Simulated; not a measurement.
# Cl6Li2, a composed functional: a self-consistent calculation at fixed positions

Program: an electronic-structure code (development build), plane waves with its own PAW datasets. The cell is a known structure type with other elements put in, then strained and with its atoms displaced. It was generated, and needn't be a real material.

## Input

Lengths are in Å, energies in eV and positions fractional. Keys for the starting density, mixing and convergence are left out.

```yaml
crystal:
  lattice:
    - [6.095603, -0.00725, -0.003077]
    - [-3.05408, 5.284539, 0.003361]
    - [-0.002856, 0.001953, 5.66503]
  atoms:
    - { symbol: Cl, position: [0.320158, 0.000262, 0.252455] }
    - { symbol: Cl, position: [0.348479, 0.333299, 0.762001] }
    - { symbol: Cl, position: [0.003604, 0.309012, 0.2622] }
    - { symbol: Cl, position: [0.70455, 0.995145, 0.743948] }
    - { symbol: Cl, position: [0.686196, 0.720523, 0.271079] }
    - { symbol: Cl, position: [0.982656, 0.672245, 0.747457] }
    - { symbol: Li, position: [0.971423, 0.994154, 0.979722] }
    - { symbol: Li, position: [0.998033, 0.995453, 0.508464] }
kpoints:
  mp_grid: { grid: [4, 4, 3], shift: [0.0, 0.5, 0.0] }
magnetization:
  spin_polarized: false
scf:
  occupations: { method: fermi_dirac }
  lower_state_search: "off"
hamiltonian:
  pseudopotentials: { kind: paw }
  xc: { exchange: { rpbe: 0.13, pbe: 0.87 }, correlation: lyp }
basis:
  ecutwfc: 420
```

## Result

- Free energy: -6900.6615 eV per cell, -862.5827 eV per atom (its zero depends on the PAW datasets)
- Energy extrapolated to zero smearing: -6900.3999 eV per cell
- Valence electrons: 48
- k-points at the start of the run: 24
- Spin: not polarised

Electrons near each atom are the smooth valence density's integral over a sphere (radii in Å: Cl 1.28, Li 1.40). The spheres may overlap, only waves up to 11 Å⁻¹ are summed, and the values aren't ionic charges.

| Atom | Electrons |
|---|---|
| Cl 1 | 5.96 |
| Cl 2 | 5.96 |
| Cl 3 | 5.98 |
| Cl 4 | 6.06 |
| Cl 5 | 6.01 |
| Cl 6 | 5.99 |
| Li 7 | 3.26 |
| Li 8 | 3.33 |

Long-wave Fourier components of the smooth valence density, as its integral over the cell times exp(-iG·r), in electrons:

| h k l | d, Å | Re | Im |
|---|---|---|---|
| 0 0 1 | 5.665 | -1.18 | 0.51 |
| 1 -1 0 | 5.285 | 7.97 | 1.38 |
| 0 1 0 | 5.281 | 7.46 | 0.70 |
| 1 0 0 | 5.274 | 6.48 | 1.85 |
| 1 -1 -1 | 3.867 | -1.39 | -1.31 |
| 0 1 1 | 3.864 | -0.23 | -2.13 |
| 1 -1 1 | 3.862 | 1.23 | 0.95 |
| 0 1 -1 | 3.861 | -0.12 | 0.91 |
| 1 0 -1 | 3.861 | 0.91 | -0.74 |
| 1 0 1 | 3.859 | -1.66 | -0.42 |
| 1 -2 0 | 3.052 | -4.78 | 0.43 |
| 2 -1 0 | 3.048 | -7.97 | 1.68 |
| 1 1 0 | 3.046 | -6.57 | 1.64 |
| 0 0 2 | 2.833 | -15.2 | 1.82 |

This state isn't known to be the ground state.
